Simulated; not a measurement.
# Y3Sb3Mg3, r2SCAN: a self-consistent calculation at fixed positions

Program: an electronic-structure code (development build), plane waves with its own PAW datasets. The cell is a known structure type with other elements put in, then strained and with its atoms displaced. It was generated, and needn't be a real material.

## Input

Lengths are in Å, energies in eV and positions fractional. Keys for the starting density, mixing and convergence are left out.

```yaml
crystal:
  lattice:
    - [3.833518, 6.644036, -0.00026]
    - [-3.843787, 6.649965, -0.000599]
    - [0.000206, -0.000302, 4.66892]
  atoms:
    - { symbol: "Y", position: [0.612611, 0.354147, 0.466517] }
    - { symbol: "Y", position: [0.419935, 0.991335, 0.450848] }
    - { symbol: "Y", position: [0.988196, 0.539959, 0.453172] }
    - { symbol: Sb, position: [0.263454, 0.387668, 0.965822] }
    - { symbol: Sb, position: [0.618187, 0.695442, 0.955494] }
    - { symbol: Sb, position: [0.023401, 0.992411, 0.489468] }
    - { symbol: Mg, position: [0.228324, 0.749126, 0.927634] }
    - { symbol: Mg, position: [0.764132, 0.980006, 0.030471] }
    - { symbol: Mg, position: [0.053638, 0.155152, 0.937469] }
kpoints:
  mp_grid: { grid: [3, 3, 4], shift: [0.0, 0.0, 0.5] }
magnetization:
  spin_polarized: false
scf:
  occupations: { method: fermi_dirac }
  lower_state_search: "off"
hamiltonian:
  pseudopotentials: { kind: paw }
  xc: r2scan
basis:
  ecutwfc: 500
```

## Result

- Free energy: -36859.8130 eV per cell, -4095.5348 eV per atom (its zero depends on the PAW datasets)
- Energy extrapolated to zero smearing: -36859.7218 eV per cell
- Valence electrons: 108
- k-points at the start of the run: 18
- Spin: not polarised

Electrons near each atom are the smooth valence density's integral over a sphere (radii in Å: Y 1.40, Sb 1.40, Mg 1.40). The spheres may overlap, only waves up to 11 Å⁻¹ are summed, and the values aren't ionic charges.

| Atom | Electrons |
|---|---|
| Y 1 | 8.78 |
| Y 2 | 8.84 |
| Y 3 | 8.81 |
| Sb 4 | 13.29 |
| Sb 5 | 13.23 |
| Sb 6 | 13.36 |
| Mg 7 | 9.09 |
| Mg 8 | 8.91 |
| Mg 9 | 9.10 |

Long-wave Fourier components of the smooth valence density, as its integral over the cell times exp(-iG·r), in electrons:

| h k l | d, Å | Re | Im |
|---|---|---|---|
| 0 1 0 | 6.653 | 7.53 | 2.70 |
| 1 1 0 | 6.647 | 3.47 | -2.48 |
| 1 0 0 | 6.644 | 6.98 | -6.90 |
| 0 0 1 | 4.669 | 12.5 | 4.11 |
| 1 2 0 | 3.841 | 21.9 | -6.83 |
| 1 -1 0 | 3.839 | 14.9 | 10.1 |
| 2 1 0 | 3.835 | 13.7 | 2.04 |
| 0 1 -1 | 3.822 | -4.07 | 10.2 |
| 0 1 1 | 3.821 | -9.19 | 5.04 |
| 1 1 -1 | 3.821 | -11.1 | -0.74 |
| 1 1 1 | 3.820 | -2.46 | 5.98 |
| 1 0 1 | 3.820 | -0.17 | -4.18 |
| 1 0 -1 | 3.820 | -12.5 | -6.27 |
| 0 2 0 | 3.326 | 10.1 | 2.62 |

This state isn't known to be the ground state.
